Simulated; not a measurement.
# Na2O10Sn2Ta2, a composed functional: a self-consistent calculation at fixed positions

Program: an electronic-structure code (development build), plane waves with its own PAW datasets. The cell is a known structure type with other elements put in, at an estimated volume. It was generated, and needn't be a real material.

## Input

Lengths are in Å, energies in eV and positions fractional. Keys for the starting density, mixing and convergence are left out.

```yaml
crystal:
  lattice:
    - [3.563008, 4.642376, 0.0]
    - [3.563008, -4.642376, 0.0]
    - [3.236074, 0.0, -7.013144]
  atoms:
    - { symbol: Na, position: [0.321, 0.679, 0.25] }
    - { symbol: Na, position: [0.679, 0.321, 0.75] }
    - { symbol: O, position: [0.062, 0.938, 0.25] }
    - { symbol: O, position: [0.938, 0.062, 0.75] }
    - { symbol: Sn, position: [0.3183, 0.6817, 0.75] }
    - { symbol: Sn, position: [0.6817, 0.3183, 0.25] }
    - { symbol: O, position: [0.641, 0.741, 0.594] }
    - { symbol: O, position: [0.259, 0.359, 0.906] }
    - { symbol: O, position: [0.359, 0.259, 0.406] }
    - { symbol: O, position: [0.741, 0.641, 0.094] }
    - { symbol: Ta, position: [0.0, 0.0, 0.0] }
    - { symbol: Ta, position: [0.0, 0.0, 0.5] }
    - { symbol: O, position: [0.294, 0.894, 0.89] }
    - { symbol: O, position: [0.106, 0.706, 0.61] }
    - { symbol: O, position: [0.706, 0.106, 0.11] }
    - { symbol: O, position: [0.894, 0.294, 0.39] }
kpoints:
  mp_grid: { grid: [4, 4, 3], shift: [0.5, 0.5, 0.0] }
magnetization:
  spin_polarized: false
scf:
  occupations: { method: fermi_dirac }
  lower_state_search: "off"
hamiltonian:
  pseudopotentials: { kind: paw }
  xc: { exchange: { b88: 0.87, pbe: 0.13 }, correlation: pbe }
basis:
  ecutwfc: 420
```

## Result

- Free energy: -40679.7741 eV per cell, -2542.4859 eV per atom (its zero depends on the PAW datasets)
- Energy extrapolated to zero smearing: -40679.7741 eV per cell
- Valence electrons: 132
- k-points at the start of the run: 16
- Spin: not polarised

Electrons near each atom are the smooth valence density's integral over a sphere (radii in Å: Na 1.40, O 0.95, Sn 1.40, Ta 1.40). The spheres may overlap, only waves up to 11 Å⁻¹ are summed, and the values aren't ionic charges.

| Atom | Electrons |
|---|---|
| Na 1 | 8.23 |
| Na 2 | 8.23 |
| O 3 | 5.74 |
| O 4 | 5.74 |
| Sn 5 | 13.60 |
| Sn 6 | 13.60 |
| O 7 | 5.79 |
| O 8 | 5.79 |
| O 9 | 5.79 |
| O 10 | 5.79 |
| Ta 11 | 11.46 |
| Ta 12 | 11.46 |
| O 13 | 5.80 |
| O 14 | 5.80 |
| O 15 | 5.80 |
| O 16 | 5.80 |

Long-wave Fourier components of the smooth valence density, as its integral over the cell times exp(-iG·r), in electrons:

| h k l | d, Å | Re | Im |
|---|---|---|---|
| 0 1 0 | 5.309 | 12.0 | 0.00 |
| 1 0 0 | 5.309 | 12.0 | 0.00 |
| 0 1 1 | 5.174 | -10.5 | 0.00 |
| 1 0 1 | 5.174 | 10.5 | 0.00 |
| 1 -1 0 | 4.642 | 2.75 | 0.00 |
| 1 -1 1 | 3.871 | -9.42 | 0.00 |
| 1 -1 -1 | 3.871 | 9.42 | 0.00 |
| 0 1 -1 | 3.669 | 15.0 | 0.00 |
| 1 0 -1 | 3.669 | -15.0 | 0.00 |
| 0 1 2 | 3.538 | 37.4 | 0.00 |
| 1 0 2 | 3.538 | 37.4 | 0.00 |
| 0 0 2 | 3.507 | -16.0 | 0.00 |
| 1 1 0 | 3.235 | 47.1 | 0.00 |
| 1 1 2 | 3.116 | -24.9 | 0.00 |

This state isn't known to be the ground state.
